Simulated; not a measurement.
# Al4O8H4, r2SCAN: a self-consistent calculation at fixed positions

Program: an electronic-structure code (development build), plane waves with its own PAW datasets. The cell is disordered. It was generated, and needn't be a real material.

## Input

Lengths are in Å, energies in eV and positions fractional. Keys for the starting density, mixing and convergence are left out.

```yaml
crystal:
  lattice:
    - [5.298439, -0.483518, 0.178791]
    - [-0.015472, 5.770294, 0.118649]
    - [-0.199042, -0.163216, 4.265695]
  atoms:
    - { symbol: Al, position: [0.927197, 0.05339, 0.788004] }
    - { symbol: Al, position: [0.929184, 0.642931, 0.997861] }
    - { symbol: Al, position: [0.248669, 0.775822, 0.544028] }
    - { symbol: Al, position: [0.00624, 0.38262, 0.441964] }
    - { symbol: O, position: [0.600822, 0.782321, 0.797912] }
    - { symbol: O, position: [0.444055, 0.433718, 0.310693] }
    - { symbol: O, position: [0.355775, 0.289395, 0.699987] }
    - { symbol: O, position: [0.619925, 0.20308, 0.47896] }
    - { symbol: O, position: [0.314783, 0.537179, 0.945307] }
    - { symbol: O, position: [0.989017, 0.989229, 0.282221] }
    - { symbol: O, position: [0.638289, 0.714309, 0.3707] }
    - { symbol: O, position: [0.652586, 0.991897, 0.164576] }
    - { symbol: H, position: [0.243109, 0.203334, 0.214741] }
    - { symbol: H, position: [0.214241, 0.103594, 0.486784] }
    - { symbol: H, position: [0.38155, 0.032981, 0.277221] }
    - { symbol: H, position: [0.282127, 0.097001, 0.950161] }
kpoints:
  mp_grid: { grid: [4, 3, 4], shift: [0.0, 0.0, 0.0] }
magnetization:
  spin_polarized: false
scf:
  occupations: { method: cold, width: 0.072 }
  lower_state_search: "off"
hamiltonian:
  pseudopotentials: { kind: paw }
  xc: r2scan
basis:
  ecutwfc: 500
```

## Result

- Free energy: -6740.7166 eV per cell, -421.2948 eV per atom (its zero depends on the PAW datasets)
- Energy extrapolated to zero smearing: -6740.7159 eV per cell
- Valence electrons: 64
- k-points at the start of the run: 26
- Spin: not polarised

Electrons near each atom are the smooth valence density's integral over a sphere (radii in Å: Al 1.40, O 0.95, H 0.66). The spheres may overlap, only waves up to 11 Å⁻¹ are summed, and the values aren't ionic charges.

| Atom | Electrons |
|---|---|
| Al 1 | 2.32 |
| Al 2 | 2.15 |
| Al 3 | 2.21 |
| Al 4 | 2.29 |
| O 5 | 5.52 |
| O 6 | 5.40 |
| O 7 | 5.47 |
| O 8 | 5.49 |
| O 9 | 5.49 |
| O 10 | 5.67 |
| O 11 | 5.44 |
| O 12 | 5.46 |
| H 13 | 0.63 |
| H 14 | 0.65 |
| H 15 | 0.59 |
| H 16 | 0.56 |

Long-wave Fourier components of the smooth valence density, as the integral over the cell of the density times exp(-iG·r), in electrons:

| h k l | d, Å | Re | Im |
|---|---|---|---|
| 0 1 0 | 5.746 | 2.68 | -0.67 |
| 1 0 0 | 5.300 | -15.8 | 1.45 |
| 0 0 1 | 4.272 | -4.87 | -7.13 |
| 1 -1 0 | 4.090 | 14.7 | 9.53 |
| 1 1 0 | 3.727 | -0.94 | 10.9 |
| 0 1 -1 | 3.459 | -1.38 | 11.5 |
| 0 1 1 | 3.399 | -1.14 | 0.43 |
| 1 0 -1 | 3.344 | -3.80 | -2.59 |
| 1 0 1 | 3.308 | 8.71 | -6.11 |
| 1 -1 1 | 2.961 | -2.15 | 5.07 |
| 1 -1 -1 | 2.948 | -1.74 | 10.6 |
| 0 2 0 | 2.873 | 0.50 | -0.10 |
| 1 1 -1 | 2.836 | -3.61 | 7.00 |
| 1 1 1 | 2.781 | 0.48 | -5.29 |

This state isn't known to be the ground state.
